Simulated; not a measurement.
# H2, PBE: a self-consistent calculation at fixed positions

Program: an electronic-structure code (development build), plane waves with its own PAW datasets. The system is an isolated atom, molecule or cluster in a periodic box.

## Input

Lengths are in Å, energies in eV and positions fractional. Keys for the starting density, mixing and convergence are left out.

```yaml
crystal:
  lattice:
    - [7.668134, 0.0, 0.0]
    - [0.0, 7.693124, 0.0]
    - [0.0, 0.0, 6.438995]
  atoms:
    - { symbol: H, position: [0.695754, 0.066646, 0.921565] }
    - { symbol: H, position: [0.628874, 0.116585, 0.83283] }
kpoints:
  mp_grid: { grid: [1, 1, 1], shift: [0.0, 0.0, 0.0] }
magnetization:
  spin_polarized: false
scf:
  occupations: { method: fermi_dirac }
  lower_state_search: "off"
hamiltonian:
  pseudopotentials: { kind: paw }
  xc: pbe
basis:
  ecutwfc: 420
```

## Result

- Free energy: -31.5851 eV per cell, -15.7926 eV per atom (its zero depends on the PAW datasets)
- Energy extrapolated to zero smearing: -31.5851 eV per cell
- Valence electrons: 2
- k-points at the start of the run: 1
- Spin: not polarised

Electrons near each atom are the smooth valence density's integral over a sphere (radii in Å: H 0.66). The spheres may overlap, only waves up to 11 Å⁻¹ are summed, and the values aren't ionic charges.

| Atom | Electrons |
|---|---|
| H 1 | 0.69 |
| H 2 | 0.69 |

Long-wave Fourier components of the smooth valence density, as its integral over the cell times exp(-iG·r), in electrons:

| h k l | d, Å | Re | Im |
|---|---|---|---|
| 0 1 0 | 7.693 | 1.54 | -1.00 |
| 1 0 0 | 7.668 | -0.96 | 1.56 |
| 0 0 1 | 6.439 | 1.25 | 1.22 |
| 1 1 0 | 5.431 | 0.04 | 1.72 |
| 1 -1 0 | 5.431 | -1.49 | 0.71 |
| 0 1 1 | 4.938 | 1.63 | 0.32 |
| 0 1 -1 | 4.938 | 0.35 | -1.53 |
| 1 0 1 | 4.931 | -1.50 | 0.38 |
| 1 0 -1 | 4.931 | 0.36 | 1.62 |
| 1 1 1 | 4.152 | -1.02 | 1.10 |
| 1 1 -1 | 4.152 | 1.09 | 1.07 |
| 1 -1 1 | 4.152 | -1.29 | -0.44 |
| 1 -1 -1 | 4.152 | -0.54 | 1.45 |
| 0 2 0 | 3.847 | 0.59 | -1.33 |

This state isn't known to be the ground state.
